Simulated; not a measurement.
# Co4La2, PBE: a self-consistent calculation at fixed positions

Program: an electronic-structure code (development build), plane waves with its own PAW datasets. The cell is a known structure type with other elements put in, at an estimated volume. It was generated, and needn't be a real material.

## Input

Lengths are in Å, energies in eV and positions fractional. Keys for the starting density, mixing and convergence are left out.

```yaml
crystal:
  lattice:
    - [0.0, 3.768543, 3.768543]
    - [3.768543, 0.0, 3.768543]
    - [3.768543, 3.768543, 0.0]
  atoms:
    - { symbol: Co, position: [0.625, 0.625, 0.625] }
    - { symbol: Co, position: [0.125, 0.625, 0.625] }
    - { symbol: Co, position: [0.625, 0.625, 0.125] }
    - { symbol: Co, position: [0.625, 0.125, 0.625] }
    - { symbol: La, position: [0.0, 0.0, 0.0] }
    - { symbol: La, position: [0.25, 0.25, 0.25] }
kpoints:
  mp_grid: { grid: [4, 4, 4], shift: [0.0, 0.0, 0.0] }
magnetization:
  spin_polarized: false
scf:
  occupations: { method: fermi_dirac, width: 0.0141 }
  lower_state_search: "off"
hamiltonian:
  pseudopotentials: { kind: paw }
  xc: pbe
basis:
  ecutwfc: 420
```

## Result

- Free energy: -33004.5483 eV per cell, -5500.7580 eV per atom (its zero depends on the PAW datasets)
- Energy extrapolated to zero smearing: -33004.5441 eV per cell
- Valence electrons: 90
- k-points at the start of the run: 8
- Spin: not polarised

Electrons near each atom are the smooth valence density's integral over a sphere (radii in Å: Co 1.39, La 1.40). The spheres may overlap, only waves up to 11 Å⁻¹ are summed, and the values aren't ionic charges.

| Atom | Electrons |
|---|---|
| Co 1 | 16.55 |
| Co 2 | 16.55 |
| Co 3 | 16.55 |
| Co 4 | 16.55 |
| La 5 | 8.52 |
| La 6 | 8.52 |

Long-wave Fourier components of the smooth valence density, as its integral over the cell times exp(-iG·r), in electrons:

| h k l | d, Å | Re | Im |
|---|---|---|---|
| 0 0 1 | 4.351 | -14.1 | 14.1 |
| 0 1 0 | 4.351 | -14.1 | 14.1 |
| 1 0 0 | 4.351 | -14.1 | 14.1 |
| 1 1 1 | 4.351 | -14.1 | -14.1 |
| 0 1 -1 | 2.665 | 6.29 | 0.00 |
| 1 0 -1 | 2.665 | 6.29 | 0.00 |
| 1 1 2 | 2.665 | 6.29 | 0.00 |
| 1 2 1 | 2.665 | 6.29 | 0.00 |
| 1 -1 0 | 2.665 | 6.29 | 0.00 |
| 2 1 1 | 2.665 | 6.29 | 0.00 |
| 0 1 2 | 2.272 | 17.1 | 17.1 |
| 0 2 1 | 2.272 | 17.1 | 17.1 |
| 1 0 2 | 2.272 | 17.1 | 17.1 |
| 1 1 -1 | 2.272 | 17.1 | -17.1 |

This state isn't known to be the ground state.
